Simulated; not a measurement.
# Ba2MnTeO6, r2SCAN: a self-consistent calculation at fixed positions

Program: an electronic-structure code (development build), plane waves with its own PAW datasets. The cell is strained, with displaced atoms. It was generated, and needn't be a real material.

## Input

Lengths are in Å, energies in eV and positions fractional. Keys for the starting density, mixing and convergence are left out.

```yaml
crystal:
  lattice:
    - [-0.059136, 4.121045, 4.188189]
    - [4.23884, -0.148366, 4.277418]
    - [4.045647, 4.017082, 0.044827]
  atoms:
    - { symbol: Ba, position: [0.245554, 0.260556, 0.247928] }
    - { symbol: Ba, position: [0.750354, 0.758726, 0.74642] }
    - { symbol: Mn, position: [0.010289, 0.970792, 0.012501] }
    - { symbol: Te, position: [0.501633, 0.481311, 0.532069] }
    - { symbol: O, position: [0.741911, 0.289007, 0.255378] }
    - { symbol: O, position: [0.241037, 0.744338, 0.279629] }
    - { symbol: O, position: [0.250082, 0.723902, 0.744019] }
    - { symbol: O, position: [0.72353, 0.259303, 0.752028] }
    - { symbol: O, position: [0.268675, 0.276572, 0.712777] }
    - { symbol: O, position: [0.741376, 0.738428, 0.265992] }
kpoints:
  mp_grid: { grid: [4, 4, 4], shift: [0.0, 0.0, 0.5] }
magnetization:
  spin_polarized: true
  magnetic_field: -208.49
scf:
  occupations: { method: fermi_dirac, width: 0.0698 }
hamiltonian:
  pseudopotentials: { kind: paw }
  xc: r2scan
basis:
  ecutwfc: 500
```

## Result

- Free energy: -26245.8767 eV per cell, -2624.5877 eV per atom (its zero depends on the PAW datasets)
- Energy extrapolated to zero smearing: -26245.8766 eV per cell
- Valence electrons: 87
- k-points at the start of the run: 32
- Spin: collinear
- Total spin moment of the cell: about -5.0 μB

Electrons near each atom are the smooth valence density's integral over a sphere (radii in Å: Ba 1.40, Mn 1.40, Te 1.40, O 0.95). The spheres may overlap, only waves up to 11 Å⁻¹ are summed, and the values aren't ionic charges. The spin moments are the program's own, from other spheres that don't overlap.

| Atom | Electrons | Spin moment, μB |
|---|---|---|
| Ba 1 | 7.36 | 0.00 |
| Ba 2 | 7.36 | 0.00 |
| Mn 3 | 14.04 | -4.07 |
| Te 4 | 15.23 | -0.02 |
| O 5 | 5.72 | -0.04 |
| O 6 | 5.69 | -0.07 |
| O 7 | 5.78 | -0.05 |
| O 8 | 5.82 | -0.03 |
| O 9 | 5.80 | -0.03 |
| O 10 | 5.69 | -0.05 |

Long-wave Fourier components of the smooth valence density, as the integral over the cell of the density times exp(-iG·r), in electrons:

| h k l | d, Å | Re | Im |
|---|---|---|---|
| 0 1 0 | 4.986 | -4.06 | 1.10 |
| 1 0 0 | 4.848 | -1.36 | -0.74 |
| 1 1 1 | 4.754 | -3.48 | 1.60 |
| 0 0 1 | 4.687 | -2.63 | 1.26 |
| 1 1 0 | 4.209 | 22.9 | 4.90 |
| 0 1 1 | 4.165 | 23.1 | 0.20 |
| 1 0 1 | 4.137 | 22.7 | -3.91 |
| 1 -1 0 | 3.028 | 17.2 | -4.80 |
| 1 2 1 | 3.008 | 17.8 | 2.79 |
| 0 1 -1 | 2.964 | 16.4 | 4.81 |
| 2 1 1 | 2.937 | 16.7 | -1.81 |
| 1 0 -1 | 2.915 | 16.5 | 4.32 |
| 1 1 2 | 2.850 | 16.1 | -1.58 |
| 0 2 1 | 2.580 | 3.95 | 2.10 |

This state isn't known to be the ground state.
